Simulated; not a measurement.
# Mg4Sb4Ba2, PBE: a self-consistent calculation at fixed positions

Program: an electronic-structure code (development build), plane waves with its own PAW datasets. The cell is strained, with displaced atoms. It was generated, and needn't be a real material.

## Input

Lengths are in Å, energies in eV and positions fractional. Keys for the starting density, mixing and convergence are left out.

```yaml
crystal:
  lattice:
    - [7.108459, 4.031624, -0.064378]
    - [-2.21645, 3.766557, 0.091221]
    - [-0.132112, 0.102592, 8.428675]
  atoms:
    - { symbol: Mg, position: [0.178115, 0.486135, 0.63106] }
    - { symbol: Mg, position: [0.681221, 0.024495, 0.606878] }
    - { symbol: Mg, position: [0.340411, 0.995355, 0.354855] }
    - { symbol: Mg, position: [0.800866, 0.506542, 0.390815] }
    - { symbol: Sb, position: [0.177848, 0.539951, 0.264322] }
    - { symbol: Sb, position: [0.639502, 0.003648, 0.257375] }
    - { symbol: Sb, position: [0.340939, 0.973489, 0.734037] }
    - { symbol: Sb, position: [0.812554, 0.5337, 0.721299] }
    - { symbol: Ba, position: [0.015095, 0.007183, 0.980557] }
    - { symbol: Ba, position: [0.457629, 0.467619, 0.986575] }
kpoints:
  mp_grid: { grid: [3, 4, 2], shift: [0.0, 0.0, 0.5] }
magnetization:
  spin_polarized: false
scf:
  occupations: { method: fermi_dirac }
  lower_state_search: "off"
hamiltonian:
  pseudopotentials: { kind: paw }
  xc: pbe
basis:
  ecutwfc: 420
```

## Result

- Free energy: -45537.7943 eV per cell, -4553.7794 eV per atom (its zero depends on the PAW datasets)
- Energy extrapolated to zero smearing: -45537.7885 eV per cell
- Valence electrons: 120
- k-points at the start of the run: 12
- Spin: not polarised

Electrons near each atom are the smooth valence density's integral over a sphere (radii in Å: Mg 1.40, Sb 1.40, Ba 1.40). The spheres may overlap, only waves up to 11 Å⁻¹ are summed, and the values aren't ionic charges.

| Atom | Electrons |
|---|---|
| Mg 1 | 8.94 |
| Mg 2 | 9.08 |
| Mg 3 | 9.12 |
| Mg 4 | 8.94 |
| Sb 5 | 13.33 |
| Sb 6 | 13.33 |
| Sb 7 | 13.37 |
| Sb 8 | 13.35 |
| Ba 9 | 7.37 |
| Ba 10 | 7.43 |

Long-wave Fourier components of the smooth valence density, as its integral over the cell times exp(-iG·r), in electrons:

| h k l | d, Å | Re | Im |
|---|---|---|---|
| 0 0 1 | 8.423 | -15.7 | 0.82 |
| 1 0 0 | 8.170 | -6.70 | -2.59 |
| 1 0 -1 | 5.909 | 2.97 | -9.23 |
| 1 0 1 | 5.822 | -1.20 | -2.49 |
| 0 1 0 | 4.367 | 0.51 | 4.15 |
| 0 0 2 | 4.211 | -32.8 | -1.09 |
| 2 0 0 | 4.085 | -31.5 | -0.34 |
| 0 1 1 | 3.941 | 1.99 | -3.18 |
| 1 -1 0 | 3.877 | -26.9 | -2.37 |
| 1 1 0 | 3.827 | -22.6 | 1.99 |
| 0 1 -1 | 3.817 | 1.64 | 1.05 |
| 1 0 -2 | 3.766 | 2.59 | 6.05 |
| 1 0 2 | 3.721 | 6.51 | 2.79 |
| 2 0 -1 | 3.697 | 43.9 | 3.87 |

This state isn't known to be the ground state.
